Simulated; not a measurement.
# Ba2MoFeO6, r2SCAN with spin-orbit coupling: a self-consistent calculation at fixed positions

Program: an electronic-structure code (development build), plane waves with its own PAW datasets. The cell is a known structure type with other elements put in, then strained and with its atoms displaced. It was generated, and needn't be a real material.

## Input

Lengths are in Å, energies in eV and positions fractional. Keys for the starting density, mixing and convergence are left out.

```yaml
crystal:
  lattice:
    - [-0.004273, 5.705429, -0.065318]
    - [5.781794, -0.004273, 0.032464]
    - [2.865728, 2.89692, -4.154855]
  atoms:
    - { symbol: Ba, position: [0.745928, 0.24109, 0.502891] }
    - { symbol: Ba, position: [0.254651, 0.744423, 0.503974] }
    - { symbol: Mo, position: [0.492686, 0.517927, 0.982309] }
    - { symbol: Fe, position: [0.010674, 0.00303, 0.997853] }
    - { symbol: O, position: [0.220186, 0.236231, 0.538455] }
    - { symbol: O, position: [0.756652, 0.756412, 0.473623] }
    - { symbol: O, position: [0.244139, 0.254938, 0.994274] }
    - { symbol: O, position: [0.242727, 0.751613, 0.000675] }
    - { symbol: O, position: [0.743813, 0.746088, 0.010134] }
    - { symbol: O, position: [0.759786, 0.236991, 0.99963] }
kpoints:
  mp_grid: { grid: [4, 4, 4], shift: [0.0, 0.5, 0.0] }
magnetization:
  noncollinear: true
  spin_orbit: true
scf:
  occupations: { method: fermi_dirac }
hamiltonian:
  pseudopotentials: { kind: paw_fr }
  xc: r2scan
basis:
  ecutwfc: 500
```

## Result

- Free energy: -24767.0414 eV per cell, -2476.7041 eV per atom (its zero depends on the PAW datasets)
- Energy extrapolated to zero smearing: -24767.0024 eV per cell
- Valence electrons: 86
- k-points at the start of the run: 32
- Spin: spinor wavefunctions, with every site's spin moment under 0.01 μB

Electrons near each atom are the smooth valence density's integral over a sphere (radii in Å: Ba 1.40, Mo 1.40, Fe 1.40, O 0.95). The spheres may overlap, only waves up to 11 Å⁻¹ are summed, and the values aren't ionic charges.

| Atom | Electrons |
|---|---|
| Ba 1 | 7.38 |
| Ba 2 | 7.39 |
| Mo 3 | 12.61 |
| Fe 4 | 16.34 |
| O 5 | 5.65 |
| O 6 | 5.66 |
| O 7 | 5.69 |
| O 8 | 5.70 |
| O 9 | 5.65 |
| O 10 | 5.64 |

Long-wave Fourier components of the smooth valence density, as its integral over the cell times exp(-iG·r), in electrons:

| h k l | d, Å | Re | Im |
|---|---|---|---|
| 0 1 0 | 4.764 | 4.21 | 0.87 |
| 1 0 1 | 4.747 | 5.67 | -2.20 |
| 0 1 1 | 4.715 | 5.27 | -0.09 |
| 1 0 0 | 4.648 | 4.61 | -1.24 |
| 0 0 1 | 4.137 | 22.4 | 1.74 |
| 1 -1 0 | 4.063 | 22.1 | 2.81 |
| 1 1 1 | 4.058 | 22.2 | -0.09 |
| 1 -1 1 | 2.934 | 15.9 | 1.69 |
| 1 1 2 | 2.909 | 16.0 | 0.48 |
| 0 2 1 | 2.891 | 15.8 | -1.04 |
| 1 1 0 | 2.885 | 15.9 | -2.07 |
| 1 -1 -1 | 2.865 | 15.9 | -0.39 |
| 2 0 1 | 2.852 | 15.3 | 0.50 |
| 1 0 2 | 2.506 | 2.94 | -2.07 |

A later search on this cell and these settings reached a state 130 meV per atom lower, so the state above isn't the ground state.
